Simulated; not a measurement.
# YbMn2Sb2, PBE0: a self-consistent calculation at fixed positions

Program: an electronic-structure code (development build), plane waves with its own PAW datasets. The cell is strained, with displaced atoms. It was generated, and needn't be a real material.

## Input

Lengths are in Å, energies in eV and positions fractional. Keys for the starting density, mixing and convergence are left out.

```yaml
crystal:
  lattice:
    - [4.580286, 0.002195, -0.007952]
    - [-2.288242, 3.974119, 0.006201]
    - [-0.013081, 0.004226, 7.535136]
  atoms:
    - { symbol: Yb, position: [0.993039, 0.998068, 0.998823], spin: 1.0 }
    - { symbol: Mn, position: [0.336873, 0.680055, 0.627948], spin: 4.5 }
    - { symbol: Mn, position: [0.671011, 0.343212, 0.378662], spin: 4.5 }
    - { symbol: Sb, position: [0.327499, 0.662701, 0.258756] }
    - { symbol: Sb, position: [0.668663, 0.34958, 0.744816] }
kpoints:
  mp_grid: { grid: [5, 5, 3], shift: [0, 0, 0] }
magnetization:
  spin_polarized: true
scf:
  occupations: { method: fermi_dirac, width: 0.0466 }
hamiltonian:
  pseudopotentials: { kind: paw }
  xc: pbe0
basis:
  ecutwfc: 420
```

## Result

- Free energy: -34567.4022 eV per cell, -6913.4804 eV per atom (its zero depends on the PAW datasets)
- Energy extrapolated to zero smearing: -34567.4022 eV per cell
- Valence electrons: 84
- k-points at the start of the run: 38
- Spin: collinear
- Total spin moment of the cell: about 0.0 μB

Electrons near each atom are the smooth valence density's integral over a sphere (radii in Å: Yb 1.40, Mn 1.40, Sb 1.40). The spheres may overlap, only waves up to 11 Å⁻¹ are summed, and the values aren't ionic charges. The spin moments are the program's own, from other spheres that don't overlap.

| Atom | Electrons | Spin moment, μB |
|---|---|---|
| Yb 1 | 22.03 | 0.00 |
| Mn 2 | 13.90 | 4.45 |
| Mn 3 | 13.90 | -4.45 |
| Sb 4 | 13.31 | 0.01 |
| Sb 5 | 13.32 | -0.01 |

Long-wave Fourier components of the smooth valence density, as its integral over the cell times exp(-iG·r), in electrons:

| h k l | d, Å | Re | Im |
|---|---|---|---|
| 0 0 1 | 7.535 | 1.28 | 0.58 |
| 0 1 0 | 3.975 | -4.77 | 1.54 |
| 1 0 0 | 3.970 | -3.33 | 0.99 |
| 1 -1 0 | 3.967 | -3.35 | -0.50 |
| 0 0 2 | 3.768 | -2.43 | 0.75 |
| 0 1 1 | 3.518 | 29.2 | 0.05 |
| 1 0 -1 | 3.516 | 30.2 | 1.10 |
| 1 -1 -1 | 3.515 | 22.2 | 0.85 |
| 0 1 -1 | 3.514 | 23.2 | -0.59 |
| 1 0 1 | 3.509 | 22.2 | -0.08 |
| 1 -1 1 | 3.505 | 30.6 | 1.26 |
| 1 -1 -2 | 2.737 | 7.84 | -0.59 |
| 1 0 -2 | 2.736 | 39.0 | 0.94 |
| 0 1 2 | 2.736 | 40.2 | -1.99 |

This state isn't known to be the ground state.
